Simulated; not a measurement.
# Ta2I4O2, PBE: a self-consistent calculation at fixed positions

Program: an electronic-structure code (development build), plane waves with its own PAW datasets. The cell is disordered. It was generated, and needn't be a real material.

## Input

Lengths are in Å, energies in eV and positions fractional. Keys for the starting density, mixing and convergence are left out.

```yaml
crystal:
  lattice:
    - [5.793072, 0.9116, 0.081601]
    - [-1.303805, 7.222503, -0.233175]
    - [0.469087, 1.510168, 5.129546]
  atoms:
    - { symbol: Ta, position: [0.209453, 0.071126, 0.428858] }
    - { symbol: Ta, position: [0.151168, 0.737531, 0.033344] }
    - { symbol: I, position: [0.310225, 0.352822, 0.836801] }
    - { symbol: I, position: [0.828724, 0.491513, 0.732428] }
    - { symbol: I, position: [0.615503, 0.777332, 0.315118] }
    - { symbol: I, position: [0.670254, 0.061633, 0.732761] }
    - { symbol: O, position: [0.527567, 0.385457, 0.36323] }
    - { symbol: O, position: [0.861414, 0.302516, 0.234293] }
kpoints:
  mp_grid: { grid: [3, 3, 4], shift: [0.0, 0.5, 0.0] }
magnetization:
  spin_polarized: false
scf:
  occupations: { method: fermi_dirac }
  lower_state_search: "off"
hamiltonian:
  pseudopotentials: { kind: paw }
  xc: pbe
basis:
  ecutwfc: 420
```

## Result

- Free energy: -51035.0375 eV per cell, -6379.3797 eV per atom (its zero depends on the PAW datasets)
- Energy extrapolated to zero smearing: -51034.8651 eV per cell
- Valence electrons: 106
- k-points at the start of the run: 19
- Spin: not polarised

Electrons near each atom are the smooth valence density's integral over a sphere (radii in Å: Ta 1.40, I 1.40, O 0.95). The spheres may overlap, only waves up to 11 Å⁻¹ are summed, and the values aren't ionic charges.

| Atom | Electrons |
|---|---|
| Ta 1 | 10.49 |
| Ta 2 | 10.53 |
| I 3 | 14.94 |
| I 4 | 14.94 |
| I 5 | 14.94 |
| I 6 | 14.97 |
| O 7 | 5.29 |
| O 8 | 5.26 |

Long-wave Fourier components of the smooth valence density, as the integral over the cell of the density times exp(-iG·r), in electrons:

| h k l | d, Å | Re | Im |
|---|---|---|---|
| 0 1 0 | 7.133 | -4.61 | -6.62 |
| 1 0 0 | 5.795 | -9.41 | 8.32 |
| 0 0 1 | 5.161 | -3.59 | 10.9 |
| 0 1 1 | 4.749 | 8.59 | -4.29 |
| 1 -1 0 | 4.631 | -1.08 | -2.34 |
| 1 1 0 | 4.375 | -11.3 | -0.71 |
| 1 0 1 | 4.185 | 3.14 | -8.11 |
| 1 1 1 | 3.872 | -15.3 | 8.69 |
| 0 1 -1 | 3.778 | -26.0 | 10.8 |
| 1 0 -1 | 3.591 | 11.3 | -13.4 |
| 0 2 0 | 3.566 | -0.19 | 8.93 |
| 1 -1 -1 | 3.502 | -12.5 | 11.3 |
| 1 -1 1 | 3.394 | -3.38 | -7.17 |
| 0 2 1 | 3.325 | -6.47 | 33.9 |

This state isn't known to be the ground state.
